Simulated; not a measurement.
# Hg11Rb3, PBE: a self-consistent calculation at fixed positions

Program: an electronic-structure code (development build), plane waves with its own PAW datasets. The cell is a known structure type with other elements put in, then strained and with its atoms displaced. It was generated, and needn't be a real material.

## Input

Lengths are in Å, energies in eV and positions fractional. Keys for the starting density, mixing and convergence are left out.

```yaml
crystal:
  lattice:
    - [-2.478479, 4.839637, 7.522273]
    - [5.144258, 0.058211, 0.025273]
    - [2.592843, 5.194635, -7.724314]
  atoms:
    - { symbol: Hg, position: [0.436438, 0.200676, 0.188486] }
    - { symbol: Hg, position: [0.869311, 0.114366, 0.540303] }
    - { symbol: Hg, position: [0.583962, 0.760941, 0.859562] }
    - { symbol: Hg, position: [0.134443, 0.817895, 0.422827] }
    - { symbol: Hg, position: [0.712107, 0.315568, 0.003157] }
    - { symbol: Hg, position: [0.981393, 0.333363, 0.318457] }
    - { symbol: Hg, position: [0.271383, 0.624134, 0.94217] }
    - { symbol: Hg, position: [0.019109, 0.660113, 0.721765] }
    - { symbol: Hg, position: [0.278686, 0.526254, 0.321573] }
    - { symbol: Hg, position: [0.674893, 0.45623, 0.620299] }
    - { symbol: Hg, position: [0.47576, 0.01853, 0.463448] }
    - { symbol: Rb, position: [0.958569, 0.938443, 0.989623] }
    - { symbol: Rb, position: [0.721181, 0.683133, 0.292322] }
    - { symbol: Rb, position: [0.31913, 0.290519, 0.716728] }
kpoints:
  mp_grid: { grid: [3, 4, 2], shift: [0.0, 0.0, 0.5] }
magnetization:
  spin_polarized: false
scf:
  occupations: { method: fermi_dirac }
  lower_state_search: "off"
hamiltonian:
  pseudopotentials: { kind: paw }
  xc: pbe
basis:
  ecutwfc: 420
```

## Result

- Free energy: -161748.7379 eV per cell, -11553.4813 eV per atom (its zero depends on the PAW datasets)
- Energy extrapolated to zero smearing: -161748.6423 eV per cell
- Valence electrons: 247
- k-points at the start of the run: 12
- Spin: not polarised

Electrons near each atom are the smooth valence density's integral over a sphere (radii in Å: Hg 1.40, Rb 1.40). The spheres may overlap, only waves up to 11 Å⁻¹ are summed, and the values aren't ionic charges.

| Atom | Electrons |
|---|---|
| Hg 1 | 18.68 |
| Hg 2 | 18.63 |
| Hg 3 | 18.63 |
| Hg 4 | 18.63 |
| Hg 5 | 18.63 |
| Hg 6 | 18.74 |
| Hg 7 | 18.73 |
| Hg 8 | 18.77 |
| Hg 9 | 18.62 |
| Hg 10 | 18.56 |
| Hg 11 | 18.70 |
| Rb 12 | 7.48 |
| Rb 13 | 7.52 |
| Rb 14 | 7.50 |

Long-wave Fourier components of the smooth valence density, as its integral over the cell times exp(-iG·r), in electrons:

| h k l | d, Å | Re | Im |
|---|---|---|---|
| 0 0 1 | 8.537 | -26.5 | -6.91 |
| 1 0 0 | 8.231 | -5.50 | -0.48 |
| 1 0 -1 | 7.631 | 3.52 | 1.28 |
| 1 0 1 | 5.013 | -46.8 | 3.78 |
| 0 1 0 | 4.889 | -24.1 | -0.61 |
| 1 -1 -1 | 4.859 | 3.91 | -0.77 |
| 0 1 1 | 4.620 | -49.8 | -0.67 |
| 1 0 -2 | 4.611 | -40.5 | 15.9 |
| 1 -1 0 | 4.534 | -33.8 | -3.93 |
| 2 0 -1 | 4.466 | -43.5 | -3.06 |
| 0 0 2 | 4.269 | 11.3 | 30.8 |
| 2 0 0 | 4.116 | 3.99 | -2.60 |
| 1 -1 -2 | 3.968 | 24.7 | 20.7 |
| 0 1 -1 | 3.945 | 12.7 | 13.4 |

This state isn't known to be the ground state.
